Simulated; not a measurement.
# V2Ge2Sn2, PBE: a self-consistent calculation at fixed positions

Program: an electronic-structure code (development build), plane waves with its own PAW datasets. The cell is a known structure type with other elements put in, then strained and with its atoms displaced. It was generated, and needn't be a real material.

## Input

Lengths are in Å, energies in eV and positions fractional. Keys for the starting density, mixing and convergence are left out.

```yaml
crystal:
  lattice:
    - [4.193712, 0.057455, -0.002129]
    - [0.057455, 4.260034, 0.056359]
    - [-0.003797, 0.100524, 7.653982]
  atoms:
    - { symbol: V, position: [0.26001, 0.229503, 0.647032] }
    - { symbol: V, position: [0.738516, 0.774247, 0.397379] }
    - { symbol: Ge, position: [0.284307, 0.26137, 0.197678] }
    - { symbol: Ge, position: [0.765188, 0.760902, 0.77385] }
    - { symbol: Sn, position: [0.730971, 0.283348, 0.014036] }
    - { symbol: Sn, position: [0.21852, 0.773657, 0.996375] }
kpoints:
  mp_grid: { grid: [4, 4, 3], shift: [0.5, 0.0, 0.5] }
magnetization:
  spin_polarized: false
scf:
  occupations: { method: fermi_dirac }
  lower_state_search: "off"
hamiltonian:
  pseudopotentials: { kind: paw }
  xc: pbe
basis:
  ecutwfc: 420
```

## Result

- Free energy: -26454.7183 eV per cell, -4409.1197 eV per atom (its zero depends on the PAW datasets)
- Energy extrapolated to zero smearing: -26454.5249 eV per cell
- Valence electrons: 82
- k-points at the start of the run: 24
- Spin: not polarised

Electrons near each atom are the smooth valence density's integral over a sphere (radii in Å: V 1.40, Ge 1.40, Sn 1.40). The spheres may overlap, only waves up to 11 Å⁻¹ are summed, and the values aren't ionic charges.

| Atom | Electrons |
|---|---|
| V 1 | 11.53 |
| V 2 | 11.48 |
| Ge 3 | 13.16 |
| Ge 4 | 12.98 |
| Sn 5 | 12.52 |
| Sn 6 | 12.50 |

Long-wave Fourier components of the smooth valence density, as its integral over the cell times exp(-iG·r), in electrons:

| h k l | d, Å | Re | Im |
|---|---|---|---|
| 0 0 1 | 7.652 | 14.6 | 2.09 |
| 0 1 0 | 4.258 | 2.21 | 0.06 |
| 1 0 0 | 4.193 | -1.93 | 0.31 |
| 0 0 2 | 3.826 | 0.42 | -4.75 |
| 0 1 1 | 3.763 | -11.4 | -1.77 |
| 0 1 -1 | 3.679 | 6.18 | -5.32 |
| 1 0 -1 | 3.679 | 7.45 | -6.83 |
| 1 0 1 | 3.674 | -5.33 | -0.28 |
| 1 1 0 | 3.029 | -19.1 | 4.10 |
| 1 -1 0 | 2.947 | 19.8 | -6.71 |
| 0 1 2 | 2.884 | -26.0 | 4.17 |
| 1 1 1 | 2.833 | 23.9 | -2.11 |
| 1 0 -2 | 2.828 | 23.1 | 1.05 |
| 1 0 2 | 2.824 | -20.4 | 4.35 |

This state isn't known to be the ground state.
